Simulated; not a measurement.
# Ti2N2Br2, a composed functional: a self-consistent calculation at fixed positions

Program: an electronic-structure code (development build), plane waves with its own PAW datasets. The cell is disordered. It was generated, and needn't be a real material.

## Input

Lengths are in Å, energies in eV and positions fractional. Keys for the starting density, mixing and convergence are left out.

```yaml
crystal:
  lattice:
    - [4.913631, -0.044825, 0.15438]
    - [0.035278, 4.813622, -0.222314]
    - [0.490607, -0.989361, 4.939899]
  atoms:
    - { symbol: Ti, position: [0.587409, 0.024455, 0.06481] }
    - { symbol: Ti, position: [0.037195, 0.322374, 0.433777] }
    - { symbol: "N", position: [0.552512, 0.163283, 0.602275] }
    - { symbol: "N", position: [0.159916, 0.991003, 0.742919] }
    - { symbol: Br, position: [0.280375, 0.498329, 0.943345] }
    - { symbol: Br, position: [0.528385, 0.665619, 0.505362] }
kpoints:
  mp_grid: { grid: [4, 4, 4], shift: [0.0, 0.5, 0.5] }
magnetization:
  spin_polarized: false
scf:
  occupations: { method: gaussian, width: 0.0478 }
  lower_state_search: "off"
hamiltonian:
  pseudopotentials: { kind: paw }
  xc:
    exchange: { pbe: { weight: 1.0, kappa: 0.823, mu: 0.1867 } }
    correlation: lda
basis:
  ecutwfc: 420
```

## Result

- Free energy: -11405.8318 eV per cell, -1900.9720 eV per atom (its zero depends on the PAW datasets)
- Energy extrapolated to zero smearing: -11405.8284 eV per cell
- Valence electrons: 48
- k-points at the start of the run: 32
- Spin: not polarised

Electrons near each atom are the smooth valence density's integral over a sphere (radii in Å: Ti 1.40, N 1.02, Br 1.40). The spheres may overlap, only waves up to 11 Å⁻¹ are summed, and the values aren't ionic charges.

| Atom | Electrons |
|---|---|
| Ti 1 | 10.39 |
| Ti 2 | 10.42 |
| N 3 | 4.47 |
| N 4 | 4.39 |
| Br 5 | 6.16 |
| Br 6 | 6.15 |

Long-wave Fourier components of the smooth valence density, as the integral over the cell of the density times exp(-iG·r), in electrons:

| h k l | d, Å | Re | Im |
|---|---|---|---|
| 1 0 0 | 4.873 | -6.36 | -3.51 |
| 0 0 1 | 4.871 | -3.94 | 1.15 |
| 0 1 0 | 4.677 | 4.49 | -9.24 |
| 0 1 -1 | 3.872 | 9.57 | 3.08 |
| 1 0 1 | 3.699 | -3.22 | -0.38 |
| 1 1 0 | 3.424 | -7.71 | -0.22 |
| 1 -1 0 | 3.327 | -7.05 | 10.9 |
| 1 0 -1 | 3.237 | -11.8 | 1.55 |
| 1 -1 1 | 3.159 | 3.04 | 2.25 |
| 0 1 1 | 3.028 | 5.04 | 6.67 |
| 1 1 -1 | 2.918 | -0.32 | 6.04 |
| 1 1 1 | 2.697 | -1.14 | 15.9 |
| 1 -1 -1 | 2.463 | -9.39 | -4.53 |
| 2 0 0 | 2.437 | 9.09 | -12.1 |

This state isn't known to be the ground state.
